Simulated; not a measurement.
# Cd2F8Cu2, r2SCAN +U: a self-consistent calculation at fixed positions

Program: an electronic-structure code (development build), plane waves with its own PAW datasets. The cell is a crystal's, with a point defect. It was generated, and needn't be a real material.

## Input

Lengths are in Å, energies in eV and positions fractional. Keys for the starting density, mixing and convergence are left out.

```yaml
crystal:
  lattice:
    - [0.189075, 5.390797, -0.065341]
    - [5.259798, 0.189075, -0.044997]
    - [2.768016, 2.853217, -4.977882]
  atoms:
    - { symbol: Cd, position: [0.166141, 0.250801, 0.537164] }
    - { symbol: Cd, position: [0.763772, 0.776835, 0.474383] }
    - { symbol: F, position: [0.482217, 0.013115, 0.026291] }
    - { symbol: Cu, position: [0.99557, 0.475036, 0.005993], spin: 1.0 }
    - { symbol: F, position: [0.807031, 0.290969, 0.769537] }
    - { symbol: F, position: [0.273847, 0.440457, 0.777474] }
    - { symbol: Cu, position: [0.415994, 0.946069, 0.737199], spin: 1.0 }
    - { symbol: F, position: [0.947603, 0.818262, 0.743408] }
    - { symbol: F, position: [0.674493, 0.545965, 0.235922] }
    - { symbol: F, position: [0.15915, 0.670697, 0.276597] }
    - { symbol: F, position: [0.058187, 0.173384, 0.242157] }
    - { symbol: F, position: [0.569387, 0.098326, 0.245113] }
kpoints:
  mp_grid: { grid: [4, 4, 4], shift: [0.0, 0.5, 0.0] }
magnetization:
  spin_polarized: true
scf:
  occupations: { method: fermi_dirac }
  lower_state_search: "off"
hamiltonian:
  pseudopotentials: { kind: paw }
  xc: r2scan
  hubbard:
    projectors: all-electron-ortho-atomic
    sites: [{ species: Cu, l: d, u_eff: 1.22 }]
total_charge: -1
basis:
  ecutwfc: 500
```

## Result

- Free energy: -36259.0988 eV per cell, -3021.5916 eV per atom (its zero depends on the PAW datasets)
- Energy extrapolated to zero smearing: -36259.0611 eV per cell
- Valence electrons: 135
- k-points at the start of the run: 32
- Spin: collinear
- Total spin moment of the cell: about 1.5 μB

Electrons near each atom are the smooth valence density's integral over a sphere (radii in Å: Cd 1.40, F 0.96, Cu 1.40). The spheres may overlap, only waves up to 11 Å⁻¹ are summed, and the values aren't ionic charges. The spin moments are the program's own, from other spheres that don't overlap.

| Atom | Electrons | Spin moment, μB |
|---|---|---|
| Cd 1 | 19.18 | 0.01 |
| Cd 2 | 18.84 | 0.00 |
| F 3 | 6.63 | 0.34 |
| Cu 4 | 20.65 | 0.69 |
| F 5 | 6.82 | 0.11 |
| F 6 | 6.93 | 0.06 |
| Cu 7 | 18.48 | 0.00 |
| F 8 | 6.77 | 0.05 |
| F 9 | 6.77 | 0.05 |
| F 10 | 6.79 | 0.06 |
| F 11 | 6.84 | 0.07 |
| F 12 | 6.69 | 0.01 |

Long-wave Fourier components of the smooth valence density, as its integral over the cell times exp(-iG·r), in electrons:

| h k l | d, Å | Re | Im |
|---|---|---|---|
| 0 0 1 | 4.921 | -9.57 | 9.86 |
| 1 0 1 | 4.769 | 14.5 | -6.62 |
| 1 0 0 | 4.673 | 13.4 | -4.05 |
| 0 1 1 | 4.663 | -13.8 | 4.93 |
| 0 1 0 | 4.601 | 2.56 | -2.37 |
| 1 1 1 | 3.897 | 11.5 | -6.63 |
| 1 -1 0 | 3.631 | -10.9 | 6.26 |
| 1 1 2 | 3.100 | -48.4 | 6.57 |
| 1 1 0 | 3.012 | -48.6 | -11.0 |
| 1 -1 1 | 2.929 | -43.0 | -13.9 |
| 1 -1 -1 | 2.915 | -39.5 | 2.61 |
| 1 0 2 | 2.831 | 13.9 | 7.75 |
| 0 1 2 | 2.803 | -24.5 | -7.55 |
| 1 0 -1 | 2.771 | -8.99 | 4.36 |

This state isn't known to be the ground state.
